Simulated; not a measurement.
# Sc2Ge2Nd2, a composed functional: a self-consistent calculation at fixed positions

Program: an electronic-structure code (development build), plane waves with its own PAW datasets. The cell is a known structure type with other elements put in, then strained and with its atoms displaced. It was generated, and needn't be a real material.

## Input

Lengths are in Å, energies in eV and positions fractional. Keys for the starting density, mixing and convergence are left out.

```yaml
crystal:
  lattice:
    - [4.217755, 0.129591, 0.035742]
    - [0.129591, 4.276793, -0.038495]
    - [0.068145, -0.073393, 8.109806]
  atoms:
    - { symbol: Sc, position: [0.790157, 0.275371, 0.978056] }
    - { symbol: Sc, position: [0.232139, 0.762973, 0.002207] }
    - { symbol: Ge, position: [0.287053, 0.213952, 0.226429] }
    - { symbol: Ge, position: [0.749458, 0.788599, 0.792826] }
    - { symbol: Nd, position: [0.26507, 0.236223, 0.679358] }
    - { symbol: Nd, position: [0.75408, 0.769889, 0.349867] }
kpoints:
  mp_grid: { grid: [4, 4, 3], shift: [0.0, 0.5, 0.0] }
magnetization:
  spin_polarized: false
scf:
  occupations: { method: fermi_dirac, width: 0.0327 }
  lower_state_search: "off"
hamiltonian:
  pseudopotentials: { kind: paw }
  xc:
    exchange: { pbe: { weight: 1.0, kappa: 1.161, mu: 0.1992 } }
    correlation: lda
basis:
  ecutwfc: 420
```

## Result

- Free energy: -27721.1067 eV per cell, -4620.1845 eV per atom (its zero depends on the PAW datasets)
- Energy extrapolated to zero smearing: -27721.0256 eV per cell
- Valence electrons: 78
- k-points at the start of the run: 24
- Spin: not polarised

Electrons near each atom are the smooth valence density's integral over a sphere (radii in Å: Sc 1.40, Ge 1.40, Nd 1.40). The spheres may overlap, only waves up to 11 Å⁻¹ are summed, and the values aren't ionic charges.

| Atom | Electrons |
|---|---|
| Sc 1 | 9.79 |
| Sc 2 | 9.78 |
| Ge 3 | 13.11 |
| Ge 4 | 13.30 |
| Nd 5 | 11.62 |
| Nd 6 | 11.54 |

Long-wave Fourier components of the smooth valence density, as its integral over the cell times exp(-iG·r), in electrons:

| h k l | d, Å | Re | Im |
|---|---|---|---|
| 0 0 1 | 8.108 | 12.9 | 2.08 |
| 0 1 0 | 4.270 | 6.79 | -0.05 |
| 1 0 0 | 4.211 | -0.43 | 0.10 |
| 0 0 2 | 4.054 | -13.6 | 6.08 |
| 0 1 -1 | 3.808 | 4.95 | 0.35 |
| 1 0 1 | 3.765 | -5.41 | 1.58 |
| 0 1 1 | 3.749 | -5.87 | -0.18 |
| 1 0 -1 | 3.711 | 10.5 | -2.09 |
| 1 1 0 | 3.095 | -20.8 | 1.09 |
| 0 1 -2 | 2.968 | 11.6 | 2.73 |
| 1 0 2 | 2.947 | -15.8 | 4.00 |
| 0 1 2 | 2.913 | -21.6 | 3.83 |
| 1 -1 0 | 2.911 | 18.2 | -3.05 |
| 1 0 -2 | 2.895 | 24.8 | 0.64 |

This state isn't known to be the ground state.
